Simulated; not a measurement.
# Cl2B6Pr4, r2SCAN: a self-consistent calculation at fixed positions

Program: an electronic-structure code (development build), plane waves with its own PAW datasets. The cell is strained, with displaced atoms. It was generated, and needn't be a real material.

## Input

Lengths are in Å, energies in eV and positions fractional. Keys for the starting density, mixing and convergence are left out.

```yaml
crystal:
  lattice:
    - [3.775771, -0.002834, 0.059901]
    - [-1.89034, 3.28726, -0.090395]
    - [0.236939, -0.276077, 15.811467]
  atoms:
    - { symbol: Cl, position: [0.013253, 0.007625, 0.497847] }
    - { symbol: Cl, position: [0.045966, 0.022735, 0.006303] }
    - { symbol: B, position: [0.668659, 0.815147, 0.235786] }
    - { symbol: B, position: [0.814819, 0.612287, 0.735136] }
    - { symbol: B, position: [0.237135, 0.81484, 0.237849] }
    - { symbol: B, position: [0.335257, 0.189595, 0.748438] }
    - { symbol: B, position: [0.192013, 0.319063, 0.244417] }
    - { symbol: B, position: [0.849141, 0.17227, 0.76205] }
    - { symbol: Pr, position: [0.689264, 0.357948, 0.373282] }
    - { symbol: Pr, position: [0.341703, 0.710131, 0.860695] }
    - { symbol: Pr, position: [0.728402, 0.396489, 0.145859] }
    - { symbol: Pr, position: [0.353944, 0.707093, 0.642892] }
kpoints:
  mp_grid: { grid: [6, 6, 2], shift: [0.0, 0.0, 0.5] }
magnetization:
  spin_polarized: false
scf:
  occupations: { method: gaussian, width: 0.0207 }
  lower_state_search: standard
hamiltonian:
  pseudopotentials: { kind: paw }
  xc: r2scan
basis:
  ecutwfc: 500
```

## Result

- Free energy: -30902.1942 eV per cell, -2575.1828 eV per atom (its zero depends on the PAW datasets)
- Energy extrapolated to zero smearing: -30902.1898 eV per cell
- Valence electrons: 84
- k-points at the start of the run: 36
- Spin: not polarised

Electrons near each atom are the smooth valence density's integral over a sphere (radii in Å: Cl 1.28, B 1.15, Pr 1.40). The spheres may overlap, only waves up to 11 Å⁻¹ are summed, and the values aren't ionic charges.

| Atom | Electrons |
|---|---|
| Cl 1 | 6.30 |
| Cl 2 | 6.26 |
| B 3 | 3.33 |
| B 4 | 3.18 |
| B 5 | 3.26 |
| B 6 | 3.18 |
| B 7 | 3.10 |
| B 8 | 3.14 |
| Pr 9 | 10.48 |
| Pr 10 | 10.65 |
| Pr 11 | 10.92 |
| Pr 12 | 10.73 |

Long-wave Fourier components of the smooth valence density, as its integral over the cell times exp(-iG·r), in electrons:

| h k l | d, Å | Re | Im |
|---|---|---|---|
| 0 0 1 | 15.798 | -0.41 | 0.16 |
| 0 0 2 | 7.899 | -11.5 | -1.10 |
| 0 0 3 | 5.266 | -2.85 | -2.31 |
| 0 0 4 | 3.950 | -7.90 | 5.67 |
| 0 1 0 | 3.284 | -3.77 | 2.39 |
| 1 -1 0 | 3.274 | -5.11 | -1.70 |
| 1 0 0 | 3.272 | -2.17 | 0.02 |
| 0 1 -1 | 3.239 | 12.6 | -2.81 |
| 1 -1 1 | 3.234 | -12.9 | -1.43 |
| 1 0 1 | 3.209 | 14.9 | -3.95 |
| 1 0 -1 | 3.198 | -12.5 | 1.21 |
| 0 1 1 | 3.193 | -12.3 | 4.30 |
| 1 -1 -1 | 3.178 | 12.1 | 1.95 |
| 0 0 5 | 3.160 | 4.09 | -2.17 |

This state isn't known to be the ground state.
